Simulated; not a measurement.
# TaTl3, PBE: a self-consistent calculation at fixed positions

Program: an electronic-structure code (development build), plane waves with its own PAW datasets. The cell is a known structure type with other elements put in, then strained and with its atoms displaced. It was generated, and needn't be a real material.

## Input

Lengths are in Å, energies in eV and positions fractional. Keys for the starting density, mixing and convergence are left out.

```yaml
crystal:
  lattice:
    - [4.521137, 0.017286, 0.00691]
    - [0.017286, 4.516522, -0.02063]
    - [0.00691, -0.02063, 4.508883]
  atoms:
    - { symbol: Ta, position: [0.964393, 0.004889, 0.972962] }
    - { symbol: Tl, position: [0.990794, 0.49964, 0.541497] }
    - { symbol: Tl, position: [0.490451, 0.989302, 0.522479] }
    - { symbol: Tl, position: [0.478513, 0.49166, 0.022139] }
kpoints:
  mp_grid: { grid: [4, 4, 4], shift: [0.0, 0.5, 0.5] }
magnetization:
  spin_polarized: false
scf:
  occupations: { method: fermi_dirac, width: 0.0163 }
  lower_state_search: "off"
hamiltonian:
  pseudopotentials: { kind: paw }
  xc: pbe
basis:
  ecutwfc: 420
```

## Result

- Free energy: -44261.3555 eV per cell, -11065.3389 eV per atom (its zero depends on the PAW datasets)
- Energy extrapolated to zero smearing: -44261.3533 eV per cell
- Valence electrons: 52
- k-points at the start of the run: 32
- Spin: not polarised

Electrons near each atom are the smooth valence density's integral over a sphere (radii in Å: Ta 1.40, Tl 1.40). The spheres may overlap, only waves up to 11 Å⁻¹ are summed, and the values aren't ionic charges.

| Atom | Electrons |
|---|---|
| Ta 1 | 10.90 |
| Tl 2 | 11.42 |
| Tl 3 | 11.41 |
| Tl 4 | 11.40 |

Long-wave Fourier components of the smooth valence density, as its integral over the cell times exp(-iG·r), in electrons:

| h k l | d, Å | Re | Im |
|---|---|---|---|
| 1 0 0 | 4.521 | -0.38 | 0.77 |
| 0 1 0 | 4.516 | -0.26 | -0.17 |
| 0 0 1 | 4.509 | -0.05 | 4.09 |
| 1 1 0 | 3.208 | -0.67 | 1.33 |
| 0 1 -1 | 3.205 | -0.58 | -2.47 |
| 1 0 1 | 3.197 | -0.91 | 3.63 |
| 1 0 -1 | 3.188 | 0.02 | -2.49 |
| 1 -1 0 | 3.183 | -0.73 | 2.00 |
| 0 1 1 | 3.176 | -0.75 | 0.31 |
| 1 1 -1 | 2.619 | 22.2 | 5.39 |
| 1 -1 1 | 2.611 | 22.2 | -0.12 |
| 1 1 1 | 2.608 | 22.4 | 0.98 |
| 1 -1 -1 | 2.590 | 22.1 | 4.27 |
| 2 0 0 | 2.260 | 17.7 | 4.22 |

This state isn't known to be the ground state.
